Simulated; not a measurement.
# Co4N8C4, PBE: a self-consistent calculation at fixed positions

Program: an electronic-structure code (development build), plane waves with its own PAW datasets. The cell is a slab in vacuum. It was generated, and needn't be a real material.

## Input

Lengths are in Å, energies in eV and positions fractional. Keys for the starting density, mixing and convergence are left out.

```yaml
crystal:
  lattice:
    - [3.31159, 0.0, 0.0]
    - [0.043918, -9.706247, 0.0]
    - [0.0, 0.0, 21.93582418]
  atoms:
    - { symbol: Co, position: [0.28273, 0.51444, 0.44033984], spin: 3.0 }
    - { symbol: Co, position: [0.760013, 0.522066, 0.5640173], spin: 3.0 }
    - { symbol: Co, position: [0.235113, 0.018574, 0.43705809], spin: -3.0 }
    - { symbol: Co, position: [0.746228, 0.022607, 0.56646622], spin: -3.0 }
    - { symbol: "N", position: [0.753301, 0.399359, 0.39262012] }
    - { symbol: "N", position: [0.285134, 0.4156, 0.52497055] }
    - { symbol: "N", position: [0.749301, 0.892813, 0.4827194] }
    - { symbol: "N", position: [0.21786, 0.925247, 0.61250601] }
    - { symbol: "N", position: [0.755798, 0.118236, 0.38845448] }
    - { symbol: "N", position: [0.255818, 0.146575, 0.52125024] }
    - { symbol: "N", position: [0.748492, 0.639046, 0.46927101] }
    - { symbol: "N", position: [0.260408, 0.662606, 0.60953367] }
    - { symbol: C, position: [0.738601, 0.263298, 0.38749399] }
    - { symbol: C, position: [0.238076, 0.273751, 0.51233921] }
    - { symbol: C, position: [0.767946, 0.767704, 0.47573387] }
    - { symbol: C, position: [0.246932, 0.794348, 0.60756012] }
kpoints:
  mp_grid: { grid: [5, 2, 1], shift: [0.0, 0.0, 0.0] }
magnetization:
  spin_polarized: true
scf:
  occupations: { method: fermi_dirac }
hamiltonian:
  pseudopotentials: { kind: paw }
  xc: pbe
efield:
  axis: 3
  dipole_correction: true
  amplitude: 0.068
basis:
  ecutwfc: 420
```

## Result

- Free energy: -24569.6873 eV per cell, -1535.6055 eV per atom (its zero depends on the PAW datasets)
- Energy extrapolated to zero smearing: -24569.5003 eV per cell
- Valence electrons: 124
- k-points at the start of the run: 6
- Spin: collinear
- Total spin moment of the cell: about -0.1 μB

Electrons near each atom are the smooth valence density's integral over a sphere (radii in Å: Co 1.39, N 1.02, C 1.06). The spheres may overlap, only waves up to 11 Å⁻¹ are summed, and the values aren't ionic charges. The spin moments are the program's own, from other spheres that don't overlap.

| Atom | Electrons | Spin moment, μB |
|---|---|---|
| Co 1 | 16.26 | 2.22 |
| Co 2 | 16.05 | 2.18 |
| Co 3 | 16.07 | -2.24 |
| Co 4 | 16.13 | -2.18 |
| N 5 | 5.01 | 0.01 |
| N 6 | 5.01 | 0.05 |
| N 7 | 5.30 | -0.02 |
| N 8 | 5.16 | -0.04 |
| N 9 | 4.89 | -0.04 |
| N 10 | 5.23 | 0.01 |
| N 11 | 5.26 | 0.03 |
| N 12 | 5.08 | 0.00 |
| C 13 | 4.37 | 0.01 |
| C 14 | 4.60 | -0.01 |
| C 15 | 5.12 | 0.00 |
| C 16 | 4.88 | 0.00 |

Long-wave Fourier components of the smooth valence density, as the integral over the cell of the density times exp(-iG·r), in electrons:

| h k l | d, Å | Re | Im |
|---|---|---|---|
| 0 0 1 | 21.936 | -111 | 0.38 |
| 0 0 2 | 10.968 | 77.0 | -0.47 |
| 0 1 0 | 9.706 | 1.41 | 0.05 |
| 0 1 1 | 8.876 | -10.7 | 1.84 |
| 0 1 -1 | 8.876 | 9.40 | -2.02 |
| 0 0 3 | 7.312 | -34.4 | 0.05 |
| 0 1 2 | 7.269 | 12.6 | -2.66 |
| 0 1 -2 | 7.269 | -15.1 | 2.98 |
| 0 1 3 | 5.840 | -5.73 | 2.06 |
| 0 1 -3 | 5.840 | 12.0 | -2.35 |
| 0 0 4 | 5.484 | -3.23 | 0.95 |
| 0 2 0 | 4.853 | 49.4 | -11.6 |
| 0 1 4 | 4.775 | -6.48 | -0.48 |
| 0 1 -4 | 4.775 | -1.37 | 0.45 |

This state isn't known to be the ground state.
